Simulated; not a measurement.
# C4B2N2, a composed functional: a self-consistent calculation at fixed positions

Program: an electronic-structure code (development build), plane waves with its own PAW datasets. The cell matches entry 1525962 of the Crystallography Open Database, at 1.025 times its volume per atom.

## Input

Lengths are in Å, energies in eV and positions fractional. Keys for the starting density, mixing and convergence are left out.

```yaml
crystal:
  lattice:
    - [3.582473, 0.0, 0.0]
    - [0.0, 3.627838, 0.0]
    - [0.0, 0.0, 3.581666]
  atoms:
    - { symbol: C, position: [0.5, 0.255, 0.25] }
    - { symbol: C, position: [0.5, 0.745, 0.75] }
    - { symbol: B, position: [0.0, 0.748, 0.25] }
    - { symbol: B, position: [0.0, 0.252, 0.75] }
    - { symbol: "N", position: [0.258, 0.0, 0.0] }
    - { symbol: "N", position: [0.742, 0.0, 0.5] }
    - { symbol: C, position: [0.742, 0.5, 0.0] }
    - { symbol: C, position: [0.258, 0.5, 0.5] }
kpoints:
  mp_grid: { grid: [3, 3, 3], shift: [0, 0, 0] }
magnetization:
  spin_polarized: false
scf:
  occupations: { method: gaussian, width: 0.0303 }
hamiltonian:
  pseudopotentials: { kind: paw }
  xc: { exchange: pbesol, correlation: pbesol, exx: { coeff: 0.101 } }
basis:
  ecutwfc: 420
```

## Result

The hybrid ran on the mesh above. Its free energy and density were then corrected to a 5×5×5 mesh, by adding the change that a PBEsol run showed between the two meshes.

- Free energy: -2055.1455 eV per cell, -256.8932 eV per atom (its zero depends on the PAW datasets)
- Valence electrons: 32
- k-points at the start of the run: 8
- Spin: not polarised

Electrons near each atom are the smooth valence density's integral over a sphere (radii in Å: C 1.06, B 1.15, N 1.02). The spheres may overlap, only waves up to 11 Å⁻¹ are summed, and the values aren't ionic charges.

| Atom | Electrons |
|---|---|
| C 1 | 4.57 |
| C 2 | 4.57 |
| B 3 | 4.28 |
| B 4 | 4.28 |
| N 5 | 5.42 |
| N 6 | 5.42 |
| C 7 | 4.74 |
| C 8 | 4.74 |

Long-wave Fourier components of the smooth valence density, as the integral over the cell of the density times exp(-iG·r), in electrons:

| h k l | d, Å | Re | Im |
|---|---|---|---|
| 0 1 0 | 3.628 | 1.49 | 0.00 |
| 1 0 0 | 3.583 | -2.29 | 0.00 |
| 1 1 0 | 2.549 | -0.04 | 0.00 |
| 1 -1 0 | 2.549 | -0.04 | 0.00 |
| 0 1 1 | 2.549 | -1.37 | 0.00 |
| 0 1 -1 | 2.549 | 1.37 | 0.00 |
| 1 0 1 | 2.533 | 0.00 | -1.60 |
| 1 0 -1 | 2.533 | 0.00 | -1.60 |
| 1 1 1 | 2.077 | 3.92 | -7.40 |
| 1 1 -1 | 2.077 | -3.92 | -7.40 |
| 1 -1 1 | 2.077 | -3.92 | -7.40 |
| 1 -1 -1 | 2.077 | 3.92 | -7.40 |
| 0 2 0 | 1.814 | 2.86 | 0.00 |
| 2 0 0 | 1.791 | -2.84 | 0.00 |

This state isn't known to be the ground state.
